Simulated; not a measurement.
# O16S4Ni4, PBE: a self-consistent calculation at fixed positions

Program: an electronic-structure code (development build), plane waves with its own PAW datasets. The cell is disordered. It was generated, and needn't be a real material.

## Input

Lengths are in Å, energies in eV and positions fractional. Keys for the starting density, mixing and convergence are left out.

```yaml
crystal:
  lattice:
    - [5.671906, -0.708099, 0.0134]
    - [0.648845, 6.913602, -0.914615]
    - [0.336418, 0.106378, 6.902009]
  atoms:
    - { symbol: O, position: [0.916918, 0.759193, 0.090803] }
    - { symbol: O, position: [0.087396, 0.484958, 0.033532] }
    - { symbol: O, position: [0.638997, 0.994914, 0.728478] }
    - { symbol: O, position: [0.416558, 0.412467, 0.963562] }
    - { symbol: O, position: [0.133096, 0.478755, 0.746028] }
    - { symbol: O, position: [0.970916, 0.253394, 0.27753] }
    - { symbol: O, position: [0.682887, 0.069388, 0.455465] }
    - { symbol: O, position: [0.707089, 0.353023, 0.511548] }
    - { symbol: O, position: [0.911813, 0.588299, 0.57844] }
    - { symbol: O, position: [0.157743, 0.707378, 0.341759] }
    - { symbol: O, position: [0.756681, 0.006187, 0.175387] }
    - { symbol: O, position: [0.678945, 0.308397, 0.790517] }
    - { symbol: O, position: [0.274422, 0.999858, 0.292109] }
    - { symbol: O, position: [0.720511, 0.722018, 0.405627] }
    - { symbol: O, position: [0.429855, 0.860537, 0.496721] }
    - { symbol: O, position: [0.747351, 0.418692, 0.061984] }
    - { symbol: S, position: [0.442586, 0.097153, 0.012778] }
    - { symbol: S, position: [0.98437, 0.919515, 0.57001] }
    - { symbol: S, position: [0.524397, 0.613816, 0.668963] }
    - { symbol: S, position: [0.193849, 0.806896, 0.852842] }
    - { symbol: Ni, position: [0.987981, 0.151681, 0.931157] }
    - { symbol: Ni, position: [0.332002, 0.185495, 0.629133] }
    - { symbol: Ni, position: [0.35577, 0.405352, 0.310425] }
    - { symbol: Ni, position: [0.494967, 0.732795, 0.120631] }
kpoints:
  mp_grid: { grid: [3, 3, 3], shift: [0.5, 0.5, 0.5] }
magnetization:
  spin_polarized: false
scf:
  occupations: { method: fermi_dirac }
  lower_state_search: "off"
hamiltonian:
  pseudopotentials: { kind: paw }
  xc: pbe
basis:
  ecutwfc: 420
```

## Result

- Free energy: -35974.0896 eV per cell, -1498.9204 eV per atom (its zero depends on the PAW datasets)
- Energy extrapolated to zero smearing: -35973.6258 eV per cell
- Valence electrons: 192
- k-points at the start of the run: 14
- Spin: not polarised

Electrons near each atom are the smooth valence density's integral over a sphere (radii in Å: O 0.95, S 1.32, Ni 1.38). The spheres may overlap, only waves up to 11 Å⁻¹ are summed, and the values aren't ionic charges.

| Atom | Electrons |
|---|---|
| O 1 | 5.20 |
| O 2 | 5.20 |
| O 3 | 5.32 |
| O 4 | 5.30 |
| O 5 | 5.25 |
| O 6 | 5.19 |
| O 7 | 5.24 |
| O 8 | 5.22 |
| O 9 | 5.23 |
| O 10 | 5.24 |
| O 11 | 5.24 |
| O 12 | 5.26 |
| O 13 | 5.26 |
| O 14 | 5.28 |
| O 15 | 5.25 |
| O 16 | 5.21 |
| S 17 | 4.89 |
| S 18 | 4.85 |
| S 19 | 4.84 |
| S 20 | 4.96 |
| Ni 21 | 16.93 |
| Ni 22 | 16.96 |
| Ni 23 | 16.81 |
| Ni 24 | 16.90 |

Long-wave Fourier components of the smooth valence density, as its integral over the cell times exp(-iG·r), in electrons:

| h k l | d, Å | Re | Im |
|---|---|---|---|
| 0 1 0 | 6.959 | -0.70 | -15.2 |
| 0 0 1 | 6.861 | 2.94 | -8.87 |
| 1 0 0 | 5.707 | -15.5 | -10.9 |
| 0 1 -1 | 5.177 | -22.6 | -8.61 |
| 0 1 1 | 4.639 | 17.2 | 10.7 |
| 1 0 1 | 4.490 | 11.3 | 15.0 |
| 1 -1 0 | 4.469 | 11.3 | 14.9 |
| 1 1 0 | 4.359 | -3.14 | -0.37 |
| 1 0 -1 | 4.293 | 15.4 | -5.12 |
| 1 -1 1 | 3.941 | 18.1 | 17.6 |
| 1 1 -1 | 3.737 | 18.1 | -9.88 |
| 1 1 1 | 3.624 | 18.5 | -22.3 |
| 1 -1 -1 | 3.575 | -15.1 | 31.3 |
| 0 2 0 | 3.479 | -13.1 | -3.71 |

This state isn't known to be the ground state.
